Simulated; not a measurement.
# Pb4O2F2Cl2, PBE: a self-consistent calculation at fixed positions

Program: an electronic-structure code (development build), plane waves with its own PAW datasets. The cell is strained, with displaced atoms. It was generated, and needn't be a real material.

## Input

Lengths are in Å, energies in eV and positions fractional. Keys for the starting density, mixing and convergence are left out.

```yaml
crystal:
  lattice:
    - [-5.860215, -0.057013, -0.015539]
    - [-0.057013, -5.937585, 0.025765]
    - [0.045539, 2.94055, 6.342131]
  atoms:
    - { symbol: Pb, position: [0.787999, 0.89509, 0.304559] }
    - { symbol: Pb, position: [0.262666, 0.391104, 0.269502] }
    - { symbol: Pb, position: [0.783321, 0.633873, 0.704738] }
    - { symbol: Pb, position: [0.244744, 0.155423, 0.716082] }
    - { symbol: O, position: [0.013187, 0.246998, 0.50245] }
    - { symbol: O, position: [0.022916, 0.793905, 0.516117] }
    - { symbol: F, position: [0.484618, 0.211789, 0.505325] }
    - { symbol: F, position: [0.467998, 0.705677, 0.486422] }
    - { symbol: Cl, position: [0.786886, 0.275342, 0.019822] }
    - { symbol: Cl, position: [0.209444, 0.713855, 0.008568] }
kpoints:
  mp_grid: { grid: [3, 4, 3], shift: [0.5, 0.5, 0.5] }
magnetization:
  spin_polarized: false
scf:
  occupations: { method: fermi_dirac }
  lower_state_search: "off"
hamiltonian:
  pseudopotentials: { kind: paw }
  xc: pbe
basis:
  ecutwfc: 420
```

## Result

- Free energy: -52540.4702 eV per cell, -5254.0470 eV per atom (its zero depends on the PAW datasets)
- Energy extrapolated to zero smearing: -52540.4702 eV per cell
- Valence electrons: 96
- k-points at the start of the run: 18
- Spin: not polarised

Electrons near each atom are the smooth valence density's integral over a sphere (radii in Å: Pb 1.40, O 0.95, F 0.96, Cl 1.28). The spheres may overlap, only waves up to 11 Å⁻¹ are summed, and the values aren't ionic charges.

| Atom | Electrons |
|---|---|
| Pb 1 | 11.85 |
| Pb 2 | 11.78 |
| Pb 3 | 11.77 |
| Pb 4 | 11.94 |
| O 5 | 5.57 |
| O 6 | 5.56 |
| F 7 | 6.70 |
| F 8 | 6.69 |
| Cl 9 | 6.16 |
| Cl 10 | 6.18 |

Long-wave Fourier components of the smooth valence density, as its integral over the cell times exp(-iG·r), in electrons:

| h k l | d, Å | Re | Im |
|---|---|---|---|
| 0 0 1 | 6.355 | -23.7 | -0.72 |
| 1 0 0 | 5.859 | 5.61 | -3.75 |
| 0 1 0 | 5.397 | -1.77 | -1.53 |
| 0 1 -1 | 5.361 | -5.13 | -1.34 |
| 1 0 -1 | 4.319 | 2.76 | -1.15 |
| 1 0 1 | 4.296 | 2.91 | 2.00 |
| 1 1 0 | 4.000 | -13.7 | 6.37 |
| 1 1 -1 | 3.995 | -12.6 | 6.34 |
| 1 -1 0 | 3.940 | 18.4 | 0.34 |
| 1 -1 1 | 3.917 | 8.81 | 1.11 |
| 0 1 1 | 3.463 | -3.28 | -1.33 |
| 0 1 -2 | 3.434 | 3.68 | -1.52 |
| 0 0 2 | 3.177 | 0.37 | -2.44 |
| 1 1 1 | 2.990 | 27.8 | -6.27 |

This state isn't known to be the ground state.
